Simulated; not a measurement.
# LuZn2O4, a composed functional: a self-consistent calculation at fixed positions

Program: an electronic-structure code (development build), plane waves with its own PAW datasets. The cell is disordered. It was generated, and needn't be a real material.

## Input

Lengths are in Å, energies in eV and positions fractional. Keys for the starting density, mixing and convergence are left out.

```yaml
crystal:
  lattice:
    - [4.806089, -0.292368, 0.590096]
    - [0.301734, 4.907958, 0.009972]
    - [0.273503, -0.159499, 4.043735]
  atoms:
    - { symbol: Lu, position: [0.95349, 0.236742, 0.066685] }
    - { symbol: Zn, position: [0.680261, 0.611944, 0.703658] }
    - { symbol: Zn, position: [0.234858, 0.735126, 0.091088] }
    - { symbol: O, position: [0.365356, 0.95893, 0.567006] }
    - { symbol: O, position: [0.982759, 0.912674, 0.545749] }
    - { symbol: O, position: [0.273158, 0.57622, 0.571299] }
    - { symbol: O, position: [0.630318, 0.82973, 0.213522] }
kpoints:
  mp_grid: { grid: [4, 4, 5], shift: [0.0, 0.5, 0.5] }
magnetization:
  spin_polarized: false
scf:
  occupations: { method: cold, width: 0.0283 }
  lower_state_search: "off"
hamiltonian:
  pseudopotentials: { kind: paw }
  xc: { exchange: r2scan, correlation: pbe }
basis:
  ecutwfc: 500
```

## Result

- Free energy: -23656.0789 eV per cell, -3379.4398 eV per atom (its zero depends on the PAW datasets)
- Energy extrapolated to zero smearing: -23656.0788 eV per cell
- Valence electrons: 73
- k-points at the start of the run: 40
- Spin: not polarised

Electrons near each atom are the smooth valence density's integral over a sphere (radii in Å: Lu 1.40, Zn 1.40, O 0.95). The spheres may overlap, only waves up to 11 Å⁻¹ are summed, and the values aren't ionic charges.

| Atom | Electrons |
|---|---|
| Lu 1 | 22.57 |
| Zn 2 | 11.28 |
| Zn 3 | 11.33 |
| O 4 | 5.39 |
| O 5 | 5.55 |
| O 6 | 5.53 |
| O 7 | 5.53 |

Long-wave Fourier components of the smooth valence density, as its integral over the cell times exp(-iG·r), in electrons:

| h k l | d, Å | Re | Im |
|---|---|---|---|
| 0 1 0 | 4.914 | 0.53 | 7.24 |
| 1 0 0 | 4.762 | 13.9 | 0.40 |
| 0 0 1 | 3.980 | 10.1 | -3.04 |
| 1 1 0 | 3.433 | 13.0 | -22.5 |
| 1 -1 0 | 3.407 | -4.16 | 18.5 |
| 1 0 1 | 3.388 | 12.2 | -5.39 |
| 0 1 -1 | 3.145 | 4.86 | -6.92 |
| 0 1 1 | 3.043 | -6.68 | -21.7 |
| 1 -1 1 | 2.821 | 2.39 | 27.4 |
| 1 0 -1 | 2.802 | 17.9 | 9.97 |
| 1 1 1 | 2.759 | 8.44 | -16.4 |
| 1 1 -1 | 2.464 | 7.16 | -8.44 |
| 0 2 0 | 2.457 | -15.6 | -6.10 |
| 1 -1 -1 | 2.405 | -22.3 | 5.60 |

This state isn't known to be the ground state.
